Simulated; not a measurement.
# O8Ti4Mg2, PBE +U: a self-consistent calculation at fixed positions

Program: an electronic-structure code (development build), plane waves with its own PAW datasets. The cell matches entry 1541493 of the Crystallography Open Database, at 0.995 times its volume per atom.

## Input

Lengths are in Å, energies in eV and positions fractional. Keys for the starting density, mixing and convergence are left out.

```yaml
crystal:
  lattice:
    - [0.0, 4.22976007, 4.22976007]
    - [4.22976007, 0.0, 4.22976007]
    - [4.22976007, 4.22976007, 0.0]
  atoms:
    - { symbol: O, position: [0.375, 0.375, 0.375] }
    - { symbol: O, position: [0.375, 0.875, 0.875] }
    - { symbol: O, position: [0.375, 0.375, 0.875] }
    - { symbol: O, position: [0.875, 0.375, 0.875] }
    - { symbol: O, position: [0.875, 0.375, 0.375] }
    - { symbol: O, position: [0.875, 0.875, 0.875] }
    - { symbol: O, position: [0.375, 0.875, 0.375] }
    - { symbol: O, position: [0.875, 0.875, 0.375] }
    - { symbol: Ti, position: [0.625, 0.625, 0.625], spin: 1.0 }
    - { symbol: Ti, position: [0.125, 0.625, 0.625], spin: 1.0 }
    - { symbol: Ti, position: [0.625, 0.625, 0.125], spin: 1.0 }
    - { symbol: Ti, position: [0.625, 0.125, 0.625], spin: 1.0 }
    - { symbol: Mg, position: [0.0, 0.0, 0.0] }
    - { symbol: Mg, position: [0.25, 0.25, 0.25] }
kpoints:
  mp_grid: { grid: [4, 4, 4], shift: [0.0, 0.0, 0.0] }
magnetization:
  spin_polarized: true
scf:
  occupations: { method: fermi_dirac }
  lower_state_search: full
hamiltonian:
  pseudopotentials: { kind: paw }
  xc: pbe
  hubbard: { projectors: atomic, sites: [{ species: Ti, l: d, u_eff: 3.33 }] }
basis:
  ecutwfc: 420
```

## Result

- Free energy: -18390.4744 eV per cell, -1313.6053 eV per atom (its zero depends on the PAW datasets)
- Energy extrapolated to zero smearing: -18390.4732 eV per cell
- Valence electrons: 116
- k-points at the start of the run: 36 (the crystal's symmetry wasn't imposed)
- Spin: collinear
- Total spin moment of the cell: about 2.0 μB

Electrons near each atom are the smooth valence density's integral over a sphere (radii in Å: O 0.95, Ti 1.40, Mg 1.40). The spheres may overlap, only waves up to 11 Å⁻¹ are summed, and the values aren't ionic charges. The spin moments are the program's own, from other spheres that don't overlap.

| Atom | Electrons | Spin moment, μB |
|---|---|---|
| O 1 | 5.78 | -0.01 |
| O 2 | 5.78 | 0.00 |
| O 3 | 5.78 | -0.01 |
| O 4 | 5.78 | -0.01 |
| O 5 | 5.78 | 0.00 |
| O 6 | 5.78 | -0.01 |
| O 7 | 5.78 | -0.01 |
| O 8 | 5.78 | -0.01 |
| Ti 9 | 11.22 | 0.71 |
| Ti 10 | 11.23 | -0.67 |
| Ti 11 | 11.22 | 0.71 |
| Ti 12 | 11.22 | 0.71 |
| Mg 13 | 10.87 | 0.00 |
| Mg 14 | 10.87 | 0.00 |

Long-wave Fourier components of the smooth valence density, as its integral over the cell times exp(-iG·r), in electrons:

| h k l | d, Å | Re | Im |
|---|---|---|---|
| 0 0 1 | 4.884 | -5.00 | 5.00 |
| 0 1 0 | 4.884 | -5.00 | 5.00 |
| 1 0 0 | 4.884 | -5.03 | 5.03 |
| 1 1 1 | 4.884 | -5.00 | -5.00 |
| 0 1 -1 | 2.991 | 14.4 | 0.00 |
| 1 0 -1 | 2.991 | 14.4 | 0.00 |
| 1 1 2 | 2.991 | 14.4 | 0.00 |
| 1 2 1 | 2.991 | 14.4 | 0.00 |
| 1 -1 0 | 2.991 | 14.4 | 0.00 |
| 2 1 1 | 2.991 | 14.4 | 0.00 |
| 0 1 2 | 2.551 | 15.4 | 15.4 |
| 0 2 1 | 2.551 | 15.6 | 15.6 |
| 1 0 2 | 2.551 | 15.5 | 15.5 |
| 1 1 -1 | 2.551 | 15.6 | -15.6 |

This state isn't known to be the ground state.
